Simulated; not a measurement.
# I3CdGe, a composed functional: a self-consistent calculation at fixed positions

Program: an electronic-structure code (development build), plane waves with its own PAW datasets. The cell is a known structure type with other elements put in, at an estimated volume. It was generated, and needn't be a real material.

## Input

Lengths are in Å, energies in eV and positions fractional. Keys for the starting density, mixing and convergence are left out.

```yaml
crystal:
  lattice:
    - [4.03227, 2.328028, 3.412344]
    - [-4.03227, 2.328028, 3.412344]
    - [0.0, -4.656065, 3.412344]
  atoms:
    - { symbol: I, position: [0.50693, 0.99874, 0.50693] }
    - { symbol: I, position: [0.50693, 0.50693, 0.99874] }
    - { symbol: I, position: [0.99874, 0.50693, 0.50693] }
    - { symbol: Cd, position: [0.01, 0.01, 0.01] }
    - { symbol: Ge, position: [0.53943, 0.53943, 0.53943] }
kpoints:
  mp_grid: { grid: [2, 2, 2], shift: [0, 0, 0] }
magnetization:
  spin_polarized: false
scf:
  occupations: { method: fermi_dirac }
hamiltonian:
  pseudopotentials: { kind: paw }
  xc:
    exchange: pbe
    correlation: pbe
    exx: { coeff: 0.347, omega: 0.258 }
basis:
  ecutwfc: 420
```

## Result

The hybrid ran on the mesh above. Its free energy and density were then corrected to a 3×3×3 mesh, by adding the change that a PBE run showed between the two meshes.

- Free energy: -35114.0094 eV per cell, -7022.8019 eV per atom (its zero depends on the PAW datasets)
- Valence electrons: 85
- k-points at the start of the run: 4
- Spin: not polarised

Electrons near each atom are the smooth valence density's integral over a sphere (radii in Å: I 1.40, Cd 1.40, Ge 1.40). The spheres may overlap, only waves up to 11 Å⁻¹ are summed, and the values aren't ionic charges.

| Atom | Electrons |
|---|---|
| I 1 | 15.09 |
| I 2 | 15.09 |
| I 3 | 15.09 |
| Cd 4 | 18.41 |
| Ge 5 | 12.67 |

Long-wave Fourier components of the smooth valence density, as its integral over the cell times exp(-iG·r), in electrons:

| h k l | d, Å | Re | Im |
|---|---|---|---|
| 0 0 1 | 5.769 | -8.83 | 3.27 |
| 0 1 0 | 5.769 | -8.83 | 3.27 |
| 1 0 0 | 5.769 | -8.83 | 3.27 |
| 1 0 1 | 4.128 | 12.7 | -7.43 |
| 1 1 0 | 4.128 | 12.7 | -7.43 |
| 0 1 1 | 4.128 | 12.7 | -7.43 |
| 0 1 -1 | 4.032 | 14.1 | 0.00 |
| 1 0 -1 | 4.032 | 14.1 | 0.00 |
| 1 -1 0 | 4.032 | 14.1 | 0.00 |
| 1 1 1 | 3.412 | 40.2 | 1.54 |
| 1 1 -1 | 3.305 | 37.1 | 0.71 |
| 1 -1 1 | 3.305 | 37.1 | 0.71 |
| 1 -1 -1 | 3.305 | 37.1 | -0.71 |
| 0 0 2 | 2.885 | 50.5 | -7.59 |

This state isn't known to be the ground state.
